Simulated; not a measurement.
# Nb2P4, r2SCAN with spin-orbit coupling: a self-consistent calculation at fixed positions

Program: an electronic-structure code (development build), plane waves with its own PAW datasets. The cell is a known structure type with other elements put in, then strained and with its atoms displaced. It was generated, and needn't be a real material.

## Input

Lengths are in Å, energies in eV and positions fractional. Keys for the starting density, mixing and convergence are left out.

```yaml
crystal:
  lattice:
    - [-0.000305, 3.194531, 0.001509]
    - [4.40632, -1.597687, -5.7e-05]
    - [-0.803634, 1.594323, -6.387664]
  atoms:
    - { symbol: Nb, position: [0.165241, 0.119459, 0.809009], spin: 1, spin_axis: [-0.12117, 0.24038, -0.96309] }
    - { symbol: Nb, position: [0.849134, 0.888247, 0.197596], spin: 1, spin_axis: [-0.12117, 0.24038, -0.96309] }
    - { symbol: P, position: [0.411052, 0.700613, 0.883807] }
    - { symbol: P, position: [0.579621, 0.295643, 0.114072] }
    - { symbol: P, position: [0.851268, 0.239677, 0.531417] }
    - { symbol: P, position: [0.14085, 0.762077, 0.47812] }
kpoints:
  mp_grid: { grid: [6, 4, 3], shift: [0.0, 0.5, 0.0] }
magnetization:
  noncollinear: true
  spin_orbit: true
scf:
  occupations: { method: fermi_dirac }
hamiltonian:
  pseudopotentials: { kind: paw_fr }
  xc: r2scan
basis:
  ecutwfc: 500
```

## Result

- Free energy: -12156.3059 eV per cell, -2026.0510 eV per atom (its zero depends on the PAW datasets)
- Energy extrapolated to zero smearing: -12156.2985 eV per cell
- Valence electrons: 46
- k-points at the start of the run: 72
- Spin: spinor wavefunctions, with every site's spin moment under 0.01 μB

Electrons near each atom are the smooth valence density's integral over a sphere (radii in Å: Nb 1.40, P 1.39). The spheres may overlap, only waves up to 11 Å⁻¹ are summed, and the values aren't ionic charges.

| Atom | Electrons |
|---|---|
| Nb 1 | 11.80 |
| Nb 2 | 11.75 |
| P 3 | 4.86 |
| P 4 | 4.90 |
| P 5 | 4.85 |
| P 6 | 4.83 |

Long-wave Fourier components of the smooth valence density, as its integral over the cell times exp(-iG·r), in electrons:

| h k l | d, Å | Re | Im |
|---|---|---|---|
| 0 0 1 | 6.388 | 5.74 | 0.12 |
| 0 1 0 | 4.372 | 12.6 | -0.37 |
| 0 1 -1 | 3.838 | -5.33 | -0.01 |
| 0 1 1 | 3.414 | 10.2 | -0.69 |
| 0 0 2 | 3.194 | -6.89 | 0.25 |
| 1 0 0 | 2.950 | 6.37 | -0.38 |
| 1 -1 1 | 2.949 | 7.01 | -0.40 |
| 1 -1 0 | 2.894 | 9.43 | -0.36 |
| 1 0 1 | 2.893 | 9.27 | -0.87 |
| 0 1 -2 | 2.748 | -8.35 | -0.15 |
| 1 0 -1 | 2.505 | -9.69 | 0.04 |
| 1 -1 2 | 2.503 | -9.36 | 0.35 |
| 0 1 2 | 2.438 | -4.00 | 0.08 |
| 1 -1 -1 | 2.406 | 3.23 | 0.09 |

This state isn't known to be the ground state.
